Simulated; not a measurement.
# Tb8C, r2SCAN: a self-consistent calculation at fixed positions

Program: an electronic-structure code (development build), plane waves with its own PAW datasets. The system is an isolated atom, molecule or cluster in a periodic box.

## Input

Lengths are in Å, energies in eV and positions fractional. Keys for the starting density, mixing and convergence are left out.

```yaml
crystal:
  lattice:
    - [11.469978, 0.0, 0.0]
    - [0.0, 11.469978, 0.0]
    - [0.0, 0.0, 11.469978]
  atoms:
    - { symbol: Tb, position: [0.360384101, 0.360384101, 0.358728258] }
    - { symbol: Tb, position: [0.360384101, 0.360384101, 0.641271742] }
    - { symbol: Tb, position: [0.360384101, 0.639615899, 0.358728258] }
    - { symbol: Tb, position: [0.360384101, 0.639615899, 0.641271742] }
    - { symbol: Tb, position: [0.639615899, 0.360384101, 0.358728258] }
    - { symbol: Tb, position: [0.639615899, 0.360384101, 0.641271742] }
    - { symbol: Tb, position: [0.639615899, 0.639615899, 0.358728258] }
    - { symbol: C, position: [0.5, 0.5, 0.5] }
    - { symbol: Tb, position: [0.639615899, 0.639615899, 0.641271742] }
kpoints:
  mp_grid: { grid: [1, 1, 1], shift: [0.0, 0.0, 0.0] }
magnetization:
  spin_polarized: false
scf:
  occupations: { method: cold, width: 0.0363 }
hamiltonian:
  pseudopotentials: { kind: paw }
  xc: r2scan
basis:
  ecutwfc: 500
```

## Result

- Free energy: -79847.2728 eV per cell, -8871.9192 eV per atom (its zero depends on the PAW datasets)
- Energy extrapolated to zero smearing: -79847.2601 eV per cell
- Valence electrons: 156
- k-points at the start of the run: 1
- Spin: not polarised

Electrons near each atom are the smooth valence density's integral over a sphere (radii in Å: Tb 1.40, C 1.06). The spheres may overlap, only waves up to 11 Å⁻¹ are summed, and the values aren't ionic charges.

| Atom | Electrons |
|---|---|
| Tb 1 | 16.81 |
| Tb 2 | 16.81 |
| Tb 3 | 16.81 |
| Tb 4 | 16.81 |
| Tb 5 | 16.81 |
| Tb 6 | 16.81 |
| Tb 7 | 16.81 |
| C 8 | 3.42 |
| Tb 9 | 16.81 |

Long-wave Fourier components of the smooth valence density, as its integral over the cell times exp(-iG·r), in electrons:

| h k l | d, Å | Re | Im |
|---|---|---|---|
| 0 0 1 | 11.470 | -95.9 | 0.00 |
| 0 1 0 | 11.470 | -97.0 | 0.00 |
| 1 0 0 | 11.470 | -97.0 | 0.00 |
| 0 1 1 | 8.111 | 60.1 | 0.00 |
| 0 1 -1 | 8.111 | 60.1 | 0.00 |
| 1 0 1 | 8.111 | 60.1 | 0.00 |
| 1 0 -1 | 8.111 | 60.1 | 0.00 |
| 1 1 0 | 8.111 | 60.8 | 0.00 |
| 1 -1 0 | 8.111 | 60.8 | 0.00 |
| 1 1 1 | 6.622 | -38.3 | 0.00 |
| 1 1 -1 | 6.622 | -38.3 | 0.00 |
| 1 -1 1 | 6.622 | -38.3 | 0.00 |
| 1 -1 -1 | 6.622 | -38.3 | 0.00 |
| 0 0 2 | 5.735 | -21.4 | 0.00 |

This state isn't known to be the ground state.
